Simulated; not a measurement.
# Sn2H8Cl6Mn, r2SCAN: a self-consistent calculation at fixed positions

Program: an electronic-structure code (development build), plane waves with its own PAW datasets. The cell is a crystal's, with a point defect. It was generated, and needn't be a real material.

## Input

Lengths are in Å, energies in eV and positions fractional. Keys for the starting density, mixing and convergence are left out.

```yaml
crystal:
  lattice:
    - [-0.18754, 7.541478, 0.071567]
    - [7.056595, -0.18754, -0.080667]
    - [3.494105, 3.624112, -5.452037]
  atoms:
    - { symbol: Sn, position: [0.014631, 0.001726, 0.001432] }
    - { symbol: Sn, position: [0.49707, 0.489073, 0.000979] }
    - { symbol: H, position: [0.764937, 0.293643, 0.725508] }
    - { symbol: H, position: [0.272427, 0.46789, 0.718247] }
    - { symbol: H, position: [0.467468, 0.981019, 0.735479] }
    - { symbol: H, position: [0.001289, 0.791587, 0.723089] }
    - { symbol: H, position: [0.71264, 0.522775, 0.29064] }
    - { symbol: H, position: [0.207361, 0.726683, 0.261699] }
    - { symbol: H, position: [0.012569, 0.224219, 0.273861] }
    - { symbol: H, position: [0.488897, 0.002783, 0.287828] }
    - { symbol: Cl, position: [0.82967, 0.32614, 0.995361] }
    - { symbol: Cl, position: [0.338633, 0.150427, 0.97592] }
    - { symbol: Cl, position: [0.142737, 0.643263, 0.051305] }
    - { symbol: Cl, position: [0.658414, 0.819394, 0.003993] }
    - { symbol: Cl, position: [0.220015, 0.241929, 0.499496] }
    - { symbol: Cl, position: [0.730007, 0.729497, 0.490541] }
    - { symbol: Mn, position: [0.76509, 0.285478, 0.47639] }
kpoints:
  mp_grid: { grid: [3, 3, 4], shift: [0.5, 0.0, 0.5] }
magnetization:
  spin_polarized: false
scf:
  occupations: { method: gaussian, width: 0.2926 }
  lower_state_search: "off"
hamiltonian:
  pseudopotentials: { kind: paw }
  xc: r2scan
total_charge: -1
basis:
  ecutwfc: 500
```

## Result

- Free energy: -22594.2893 eV per cell, -1329.0758 eV per atom (its zero depends on the PAW datasets)
- Energy extrapolated to zero smearing: -22594.0271 eV per cell
- Valence electrons: 94
- k-points at the start of the run: 18
- Spin: not polarised

Electrons near each atom are the smooth valence density's integral over a sphere (radii in Å: Sn 1.40, H 0.66, Cl 1.28, Mn 1.40). The spheres may overlap, only waves up to 11 Å⁻¹ are summed, and the values aren't ionic charges.

| Atom | Electrons |
|---|---|
| Sn 1 | 12.07 |
| Sn 2 | 12.01 |
| H 3 | 0.57 |
| H 4 | 0.46 |
| H 5 | 0.53 |
| H 6 | 0.44 |
| H 7 | 0.58 |
| H 8 | 0.43 |
| H 9 | 0.55 |
| H 10 | 0.44 |
| Cl 11 | 6.15 |
| Cl 12 | 6.22 |
| Cl 13 | 6.16 |
| Cl 14 | 6.19 |
| Cl 15 | 6.19 |
| Cl 16 | 6.21 |
| Mn 17 | 13.95 |

Long-wave Fourier components of the smooth valence density, as its integral over the cell times exp(-iG·r), in electrons:

| h k l | d, Å | Re | Im |
|---|---|---|---|
| 1 0 0 | 6.249 | 1.75 | 12.5 |
| 1 0 1 | 6.143 | 0.06 | -15.6 |
| 0 1 1 | 5.977 | 4.22 | 13.8 |
| 0 1 0 | 5.860 | -3.72 | -14.0 |
| 0 0 1 | 5.446 | 19.2 | -3.27 |
| 1 -1 0 | 5.283 | 12.2 | -3.03 |
| 1 1 1 | 5.020 | 12.5 | 3.39 |
| 1 -1 -1 | 3.848 | 16.3 | -3.04 |
| 2 0 1 | 3.766 | 28.2 | 0.38 |
| 1 -1 1 | 3.738 | 17.4 | 2.01 |
| 1 1 2 | 3.697 | 19.9 | -5.97 |
| 1 1 0 | 3.685 | 15.7 | -6.64 |
| 0 2 1 | 3.524 | 27.0 | -1.63 |
| 1 0 -1 | 3.294 | -2.64 | -9.94 |

This state isn't known to be the ground state.
